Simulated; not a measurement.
# Pb2Pt4O8, PBE: a self-consistent calculation at fixed positions

Program: an electronic-structure code (development build), plane waves with its own PAW datasets. The cell is strained, with displaced atoms. It was generated, and needn't be a real material.

## Input

Lengths are in Å, energies in eV and positions fractional. Keys for the starting density, mixing and convergence are left out.

```yaml
crystal:
  lattice:
    - [6.256121, 0.127279, 0.012383]
    - [-2.775651, 5.692869, -0.129118]
    - [-1.853246, -1.679344, 5.216782]
  atoms:
    - { symbol: Pb, position: [0.826679, 0.917372, 0.18478] }
    - { symbol: Pb, position: [0.251211, 0.144027, 0.896474] }
    - { symbol: Pt, position: [0.979458, 0.452732, 0.470942] }
    - { symbol: Pt, position: [0.499038, 0.938667, 0.475954] }
    - { symbol: Pt, position: [0.017385, 0.518853, 0.00676] }
    - { symbol: Pt, position: [0.508933, 0.536809, 0.566173] }
    - { symbol: O, position: [0.551075, 0.259564, 0.334785] }
    - { symbol: O, position: [0.403961, 0.696439, 0.684104] }
    - { symbol: O, position: [0.309879, 0.50988, 0.152744] }
    - { symbol: O, position: [0.645552, 0.501925, 0.836987] }
    - { symbol: O, position: [0.165069, 0.827739, 0.15221] }
    - { symbol: O, position: [0.817089, 0.115493, 0.81366] }
    - { symbol: O, position: [0.128799, 0.266989, 0.439568] }
    - { symbol: O, position: [0.838946, 0.736629, 0.542988] }
kpoints:
  mp_grid: { grid: [4, 4, 4], shift: [0.0, 0.5, 0.5] }
magnetization:
  spin_polarized: false
scf:
  occupations: { method: fermi_dirac }
  lower_state_search: "off"
hamiltonian:
  pseudopotentials: { kind: paw }
  xc: pbe
basis:
  ecutwfc: 420
```

## Result

- Free energy: -78423.2044 eV per cell, -5601.6575 eV per atom (its zero depends on the PAW datasets)
- Energy extrapolated to zero smearing: -78423.0939 eV per cell
- Valence electrons: 148
- k-points at the start of the run: 32
- Spin: not polarised

Electrons near each atom are the smooth valence density's integral over a sphere (radii in Å: Pb 1.40, Pt 1.40, O 0.95). The spheres may overlap, only waves up to 11 Å⁻¹ are summed, and the values aren't ionic charges.

| Atom | Electrons |
|---|---|
| Pb 1 | 11.98 |
| Pb 2 | 11.86 |
| Pt 3 | 17.21 |
| Pt 4 | 17.11 |
| Pt 5 | 18.00 |
| Pt 6 | 19.15 |
| O 7 | 5.55 |
| O 8 | 6.05 |
| O 9 | 5.79 |
| O 10 | 6.02 |
| O 11 | 5.89 |
| O 12 | 5.60 |
| O 13 | 5.86 |
| O 14 | 5.59 |

Long-wave Fourier components of the smooth valence density, as the integral over the cell of the density times exp(-iG·r), in electrons:

| h k l | d, Å | Re | Im |
|---|---|---|---|
| 0 1 0 | 5.446 | -20.9 | 4.54 |
| 1 -1 0 | 5.262 | -5.60 | 11.9 |
| 0 0 1 | 5.184 | -19.0 | -2.54 |
| 1 0 0 | 5.139 | 1.59 | -1.22 |
| 1 0 -1 | 4.816 | 26.7 | 2.29 |
| 0 1 -1 | 4.554 | 3.04 | 3.56 |
| 1 -1 -1 | 3.951 | 2.25 | -20.8 |
| 1 -1 1 | 3.479 | 4.22 | -2.43 |
| 1 1 -1 | 3.341 | -13.5 | 6.91 |
| 0 1 1 | 3.268 | 6.83 | -10.4 |
| 1 -2 0 | 3.134 | 8.05 | 1.57 |
| 1 1 0 | 3.056 | -16.0 | -3.02 |
| 1 0 1 | 3.056 | 19.0 | -17.5 |
| 2 -1 -1 | 3.012 | -26.0 | 9.81 |

This state isn't known to be the ground state.
